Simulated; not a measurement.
# B2Au3Cd, r2SCAN: a self-consistent calculation at fixed positions

Program: an electronic-structure code (development build), plane waves with its own PAW datasets. The cell is a known structure type with other elements put in, at an estimated volume, with no exact symmetry. It was generated, and needn't be a real material.

## Input

Lengths are in Å, energies in eV and positions fractional. Keys for the starting density, mixing and convergence are left out.

```yaml
crystal:
  lattice:
    - [5.88481229, -0.03963111, 0.07819126]
    - [-2.97672749, 5.04606909, 0.04758264]
    - [0.04391886, 0.05621848, 3.24874895]
  atoms:
    - { symbol: B, position: [0.384996, 0.677888, 0.963303] }
    - { symbol: B, position: [0.726838, 0.320343, 0.922406] }
    - { symbol: Au, position: [0.48459, 0.019847, 0.493936] }
    - { symbol: Au, position: [0.492907, 0.500255, 0.522629] }
    - { symbol: Au, position: [0.020746, 0.552643, 0.538263] }
    - { symbol: Cd, position: [0.027074, 0.97019, 0.001324] }
kpoints:
  mp_grid: { grid: [4, 4, 6], shift: [0.0, 0.0, 0.5] }
magnetization:
  spin_polarized: false
scf:
  occupations: { method: fermi_dirac }
  lower_state_search: "off"
hamiltonian:
  pseudopotentials: { kind: paw }
  xc: r2scan
basis:
  ecutwfc: 500
```

## Result

- Free energy: -48067.4882 eV per cell, -8011.2480 eV per atom (its zero depends on the PAW datasets)
- Energy extrapolated to zero smearing: -48067.4455 eV per cell
- Valence electrons: 83
- k-points at the start of the run: 48
- Spin: not polarised

Electrons near each atom are the smooth valence density's integral over a sphere (radii in Å: B 1.15, Au 1.40, Cd 1.40). The spheres may overlap, only waves up to 11 Å⁻¹ are summed, and the values aren't ionic charges.

| Atom | Electrons |
|---|---|
| B 1 | 2.73 |
| B 2 | 2.85 |
| Au 3 | 18.09 |
| Au 4 | 18.03 |
| Au 5 | 18.17 |
| Cd 6 | 18.60 |

Long-wave Fourier components of the smooth valence density, as its integral over the cell times exp(-iG·r), in electrons:

| h k l | d, Å | Re | Im |
|---|---|---|---|
| 1 -1 0 | 5.109 | -1.59 | -11.0 |
| 1 0 0 | 5.045 | -1.03 | -6.44 |
| 0 1 0 | 5.024 | -0.23 | 6.33 |
| 0 0 1 | 3.246 | -20.1 | 5.30 |
| 2 -1 0 | 2.941 | 1.27 | -6.67 |
| 1 -2 0 | 2.929 | 1.18 | -6.49 |
| 1 1 0 | 2.893 | 5.15 | 5.22 |
| 1 0 1 | 2.782 | 22.6 | 2.04 |
| 0 1 1 | 2.771 | 20.8 | -4.54 |
| 1 -1 1 | 2.747 | 21.1 | -1.24 |
| 1 -1 -1 | 2.733 | 20.3 | 1.24 |
| 0 1 -1 | 2.684 | 21.5 | 5.15 |
| 1 0 -1 | 2.681 | 22.0 | -0.11 |
| 2 -2 0 | 2.554 | 36.6 | 1.72 |

This state isn't known to be the ground state.
